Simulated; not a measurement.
# NiBr2, PBE: a self-consistent calculation at fixed positions

Program: an electronic-structure code (development build), plane waves with its own PAW datasets. The cell is a known structure type with other elements put in, then strained and with its atoms displaced. It was generated, and needn't be a real material.

## Input

Lengths are in Å, energies in eV and positions fractional. Keys for the starting density, mixing and convergence are left out.

```yaml
crystal:
  lattice:
    - [1.843241, 3.199177, -0.002369]
    - [-1.840709, 3.197715, -0.007032]
    - [0.007715, -0.008981, 6.119845]
  atoms:
    - { symbol: Ni, position: [0.019397, 0.006978, 0.975026] }
    - { symbol: Br, position: [0.355407, 0.3424, 0.256061] }
    - { symbol: Br, position: [0.695391, 0.659902, 0.757421] }
kpoints:
  mp_grid: { grid: [6, 6, 3], shift: [0.0, 0.0, 0.5] }
magnetization:
  spin_polarized: false
scf:
  occupations: { method: fermi_dirac, width: 0.0517 }
  lower_state_search: "off"
hamiltonian:
  pseudopotentials: { kind: paw }
  xc: pbe
basis:
  ecutwfc: 420
```

## Result

- Free energy: -11406.4774 eV per cell, -3802.1591 eV per atom (its zero depends on the PAW datasets)
- Energy extrapolated to zero smearing: -11406.4449 eV per cell
- Valence electrons: 32
- k-points at the start of the run: 56
- Spin: not polarised

Electrons near each atom are the smooth valence density's integral over a sphere (radii in Å: Ni 1.38, Br 1.40). The spheres may overlap, only waves up to 11 Å⁻¹ are summed, and the values aren't ionic charges.

| Atom | Electrons |
|---|---|
| Ni 1 | 17.24 |
| Br 2 | 5.95 |
| Br 3 | 6.06 |

Long-wave Fourier components of the smooth valence density, as the integral over the cell of the density times exp(-iG·r), in electrons:

| h k l | d, Å | Re | Im |
|---|---|---|---|
| 0 0 1 | 6.120 | 16.4 | 2.54 |
| 1 1 0 | 3.198 | 10.8 | -1.81 |
| 1 0 0 | 3.193 | 10.8 | -1.20 |
| 0 1 0 | 3.191 | 10.5 | -0.58 |
| 0 0 2 | 3.060 | 7.18 | 4.75 |
| 1 1 -1 | 2.838 | 8.06 | -3.64 |
| 0 1 -1 | 2.834 | 17.1 | -2.50 |
| 1 0 1 | 2.832 | 8.82 | 1.37 |
| 1 1 1 | 2.831 | 17.4 | -1.00 |
| 1 0 -1 | 2.830 | 17.0 | -4.15 |
| 0 1 1 | 2.825 | 8.83 | 1.70 |
| 1 1 -2 | 2.214 | 11.2 | -5.36 |
| 0 1 -2 | 2.213 | 12.0 | -3.90 |
| 1 0 2 | 2.210 | 12.2 | 1.92 |

This state isn't known to be the ground state. Spin polarisation was switched off, and a magnetic state may lie much lower.
